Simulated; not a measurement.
# ZnWO6Sr2, PBE: a self-consistent calculation at fixed positions

Program: an electronic-structure code (development build), plane waves with its own PAW datasets. The cell is strained, with displaced atoms. It was generated, and needn't be a real material.

## Input

Lengths are in Å, energies in eV and positions fractional. Keys for the starting density, mixing and convergence are left out.

```yaml
crystal:
  lattice:
    - [-0.056235, 3.981149, 3.818176]
    - [4.205487, -0.18453, 3.94647]
    - [4.135217, 4.039173, -0.11426]
  atoms:
    - { symbol: Zn, position: [0.520857, 0.485391, 0.497113] }
    - { symbol: W, position: [0.016077, 0.001164, 0.982864] }
    - { symbol: O, position: [0.707569, 0.281449, 0.273943] }
    - { symbol: O, position: [0.232818, 0.727906, 0.272215] }
    - { symbol: O, position: [0.291893, 0.69893, 0.747055] }
    - { symbol: O, position: [0.688446, 0.282947, 0.723677] }
    - { symbol: O, position: [0.269443, 0.257658, 0.722196] }
    - { symbol: O, position: [0.719324, 0.728323, 0.263075] }
    - { symbol: Sr, position: [0.274798, 0.233618, 0.229722] }
    - { symbol: Sr, position: [0.787793, 0.721572, 0.737157] }
kpoints:
  mp_grid: { grid: [4, 4, 4], shift: [0.0, 0.5, 0.0] }
magnetization:
  spin_polarized: false
scf:
  occupations: { method: fermi_dirac }
  lower_state_search: "off"
hamiltonian:
  pseudopotentials: { kind: paw }
  xc: pbe
basis:
  ecutwfc: 420
```

## Result

- Free energy: -24197.9083 eV per cell, -2419.7908 eV per atom (its zero depends on the PAW datasets)
- Energy extrapolated to zero smearing: -24197.8862 eV per cell
- Valence electrons: 82
- k-points at the start of the run: 32
- Spin: not polarised

Electrons near each atom are the smooth valence density's integral over a sphere (radii in Å: Zn 1.40, W 1.40, O 0.95, Sr 1.40). The spheres may overlap, only waves up to 11 Å⁻¹ are summed, and the values aren't ionic charges.

| Atom | Electrons |
|---|---|
| Zn 1 | 13.97 |
| W 2 | 12.02 |
| O 3 | 5.62 |
| O 4 | 5.59 |
| O 5 | 5.58 |
| O 6 | 5.73 |
| O 7 | 5.65 |
| O 8 | 5.66 |
| Sr 9 | 7.99 |
| Sr 10 | 7.99 |

Long-wave Fourier components of the smooth valence density, as its integral over the cell times exp(-iG·r), in electrons:

| h k l | d, Å | Re | Im |
|---|---|---|---|
| 0 1 0 | 4.854 | -5.93 | -1.20 |
| 0 0 1 | 4.750 | -3.47 | 0.85 |
| 1 0 0 | 4.647 | -5.29 | -0.11 |
| 1 1 1 | 4.567 | -3.65 | -0.16 |
| 0 1 1 | 4.197 | 17.7 | -0.34 |
| 1 0 1 | 4.095 | 17.4 | -2.23 |
| 1 1 0 | 3.934 | 16.8 | 1.37 |
| 1 -1 0 | 2.977 | 16.6 | -7.56 |
| 0 1 -1 | 2.927 | 15.7 | 1.66 |
| 1 1 2 | 2.888 | 15.4 | 2.14 |
| 1 2 1 | 2.873 | 15.4 | 1.88 |
| 1 0 -1 | 2.867 | 14.9 | -3.69 |
| 2 1 1 | 2.755 | 15.5 | -8.21 |
| 0 2 1 | 2.547 | 1.25 | -0.55 |

This state isn't known to be the ground state.
